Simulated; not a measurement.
# CoGa5U, a composed functional: a self-consistent calculation at fixed positions

Program: an electronic-structure code (development build), plane waves with its own PAW datasets. The cell matches entry 1524451 of the Crystallography Open Database, at 1.028 times its volume per atom.

## Input

Lengths are in Å, energies in eV and positions fractional. Keys for the starting density, mixing and convergence are left out.

```yaml
crystal:
  lattice:
    - [4.27411646, 0.0, 0.0]
    - [0.0, 4.27411646, 0.0]
    - [0.0, 0.0, 6.78881902]
  atoms:
    - { symbol: Co, position: [0.0, 0.0, 0.5] }
    - { symbol: Ga, position: [0.5, 0.5, 0.0] }
    - { symbol: U, position: [0.0, 0.0, 0.0] }
    - { symbol: Ga, position: [0.0, 0.5, 0.3082] }
    - { symbol: Ga, position: [0.5, 0.0, 0.3082] }
    - { symbol: Ga, position: [0.0, 0.5, 0.6918] }
    - { symbol: Ga, position: [0.5, 0.0, 0.6918] }
kpoints:
  mp_grid: { grid: [4, 4, 3], shift: [0.5, 0.5, 0.0] }
magnetization:
  spin_polarized: false
scf:
  occupations: { method: fermi_dirac }
  lower_state_search: "off"
hamiltonian:
  pseudopotentials: { kind: paw }
  xc:
    exchange: { pbe: { weight: 1.0, kappa: 1.157, mu: 0.1249 } }
    correlation: lyp
basis:
  ecutwfc: 420
```

## Result

- Free energy: -37664.3048 eV per cell, -5380.6150 eV per atom (its zero depends on the PAW datasets)
- Energy extrapolated to zero smearing: -37664.1891 eV per cell
- Valence electrons: 96
- k-points at the start of the run: 6
- Spin: not polarised

Electrons near each atom are the smooth valence density's integral over a sphere (radii in Å: Co 1.39, Ga 1.40, U 1.40). The spheres may overlap, only waves up to 11 Å⁻¹ are summed, and the values aren't ionic charges.

| Atom | Electrons |
|---|---|
| Co 1 | 16.95 |
| Ga 2 | 12.05 |
| U 3 | 10.93 |
| Ga 4 | 12.19 |
| Ga 5 | 12.19 |
| Ga 6 | 12.19 |
| Ga 7 | 12.19 |

Long-wave Fourier components of the smooth valence density, as the integral over the cell of the density times exp(-iG·r), in electrons:

| h k l | d, Å | Re | Im |
|---|---|---|---|
| 0 0 1 | 6.789 | -9.59 | 0.00 |
| 0 1 0 | 4.274 | 12.6 | 0.00 |
| 1 0 0 | 4.274 | 12.6 | 0.00 |
| 0 1 1 | 3.617 | -16.7 | 0.00 |
| 0 1 -1 | 3.617 | -16.7 | 0.00 |
| 1 0 1 | 3.617 | -16.7 | 0.00 |
| 1 0 -1 | 3.617 | -16.7 | 0.00 |
| 0 0 2 | 3.394 | 0.90 | 0.00 |
| 1 1 0 | 3.022 | -9.34 | 0.00 |
| 1 -1 0 | 3.022 | -9.34 | 0.00 |
| 1 1 1 | 2.761 | 13.6 | 0.00 |
| 1 1 -1 | 2.761 | 13.6 | 0.00 |
| 1 -1 1 | 2.761 | 13.6 | 0.00 |
| 1 -1 -1 | 2.761 | 13.6 | 0.00 |

This state isn't known to be the ground state. Spin polarisation was switched off, and a magnetic state may lie much lower.
